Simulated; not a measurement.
# HoIn3, PBE: a self-consistent calculation at fixed positions

Program: an electronic-structure code (development build), plane waves with its own PAW datasets. The cell is a known structure type with other elements put in, then strained and with its atoms displaced. It was generated, and needn't be a real material.

## Input

Lengths are in Å, energies in eV and positions fractional. Keys for the starting density, mixing and convergence are left out.

```yaml
crystal:
  lattice:
    - [4.787907, -0.019458, 0.008229]
    - [-0.019458, 4.465514, -0.041645]
    - [0.008229, -0.041645, 4.609336]
  atoms:
    - { symbol: Ho, position: [0.013276, 0.998695, 0.982771] }
    - { symbol: In, position: [0.000381, 0.501663, 0.48324] }
    - { symbol: In, position: [0.492953, 0.967488, 0.571378] }
    - { symbol: In, position: [0.532442, 0.504102, 0.978069] }
kpoints:
  mp_grid: { grid: [4, 4, 4], shift: [0.0, 0.5, 0.0] }
magnetization:
  spin_polarized: false
scf:
  occupations: { method: fermi_dirac }
  lower_state_search: "off"
hamiltonian:
  pseudopotentials: { kind: paw }
  xc: pbe
basis:
  ecutwfc: 420
```

## Result

- Free energy: -28111.8308 eV per cell, -7027.9577 eV per atom (its zero depends on the PAW datasets)
- Energy extrapolated to zero smearing: -28111.4865 eV per cell
- Valence electrons: 60
- k-points at the start of the run: 32
- Spin: not polarised

Electrons near each atom are the smooth valence density's integral over a sphere (radii in Å: Ho 1.40, In 1.40). The spheres may overlap, only waves up to 11 Å⁻¹ are summed, and the values aren't ionic charges.

| Atom | Electrons |
|---|---|
| Ho 1 | 19.00 |
| In 2 | 11.48 |
| In 3 | 11.53 |
| In 4 | 11.51 |

Long-wave Fourier components of the smooth valence density, as its integral over the cell times exp(-iG·r), in electrons:

| h k l | d, Å | Re | Im |
|---|---|---|---|
| 1 0 0 | 4.788 | 7.17 | 0.15 |
| 0 0 1 | 4.609 | 7.79 | 6.52 |
| 0 1 0 | 4.465 | 6.66 | 2.50 |
| 1 0 1 | 3.326 | 5.63 | -3.15 |
| 1 0 -1 | 3.315 | 5.49 | 4.75 |
| 1 -1 0 | 3.279 | 6.10 | -1.53 |
| 1 1 0 | 3.252 | 6.16 | -4.79 |
| 0 1 -1 | 3.237 | 7.80 | -5.96 |
| 0 1 1 | 3.178 | 6.24 | 3.46 |
| 1 -1 1 | 2.692 | 31.6 | -3.17 |
| 1 1 -1 | 2.671 | 30.4 | -1.17 |
| 1 -1 -1 | 2.652 | 31.5 | -3.28 |
| 1 1 1 | 2.643 | 32.1 | -0.91 |
| 2 0 0 | 2.394 | 28.6 | -3.75 |

This state isn't known to be the ground state.
